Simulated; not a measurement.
# RbHg2, r2SCAN: a self-consistent calculation at fixed positions

Program: an electronic-structure code (development build), plane waves with its own PAW datasets. The cell is a known structure type with other elements put in, at an estimated volume. It was generated, and needn't be a real material.

## Input

Lengths are in Å, energies in eV and positions fractional. Keys for the starting density, mixing and convergence are left out.

```yaml
crystal:
  lattice:
    - [2.686005, 4.652294, 0.0]
    - [-2.686005, 4.652294, 0.0]
    - [0.0, 0.0, 7.722336]
  atoms:
    - { symbol: Rb, position: [0.0, 0.0, 0.0] }
    - { symbol: Hg, position: [0.3333, 0.3334, 0.5] }
    - { symbol: Hg, position: [0.6666, 0.6667, 0.5] }
kpoints:
  mp_grid: { grid: [4, 4, 3], shift: [0.0, 0.0, 0.5] }
magnetization:
  spin_polarized: false
scf:
  occupations: { method: gaussian, width: 0.026 }
  lower_state_search: "off"
hamiltonian:
  pseudopotentials: { kind: paw }
  xc: r2scan
basis:
  ecutwfc: 500
```

## Result

- Free energy: -30933.4756 eV per cell, -10311.1585 eV per atom (its zero depends on the PAW datasets)
- Energy extrapolated to zero smearing: -30933.4742 eV per cell
- Valence electrons: 49
- k-points at the start of the run: 14
- Spin: not polarised

Electrons near each atom are the smooth valence density's integral over a sphere (radii in Å: Rb 1.40, Hg 1.40). The spheres may overlap, only waves up to 11 Å⁻¹ are summed, and the values aren't ionic charges.

| Atom | Electrons |
|---|---|
| Rb 1 | 7.42 |
| Hg 2 | 18.52 |
| Hg 3 | 18.52 |

Long-wave Fourier components of the smooth valence density, as the integral over the cell of the density times exp(-iG·r), in electrons:

| h k l | d, Å | Re | Im |
|---|---|---|---|
| 0 0 1 | 7.722 | -29.5 | 0.00 |
| 0 1 0 | 4.652 | -10.2 | 0.01 |
| 1 0 0 | 4.652 | -10.2 | -0.01 |
| 1 1 0 | 4.652 | -10.2 | 0.00 |
| 0 1 1 | 3.985 | 20.7 | 0.00 |
| 0 1 -1 | 3.985 | 20.7 | 0.00 |
| 1 0 1 | 3.985 | 20.7 | 0.00 |
| 1 0 -1 | 3.985 | 20.7 | 0.00 |
| 1 1 1 | 3.985 | 20.7 | 0.00 |
| 1 1 -1 | 3.985 | 20.7 | 0.00 |
| 0 0 2 | 3.861 | 35.1 | 0.00 |
| 0 1 2 | 2.971 | -8.26 | 0.00 |
| 0 1 -2 | 2.971 | -8.26 | 0.00 |
| 1 0 2 | 2.971 | -8.26 | 0.00 |

This state isn't known to be the ground state.
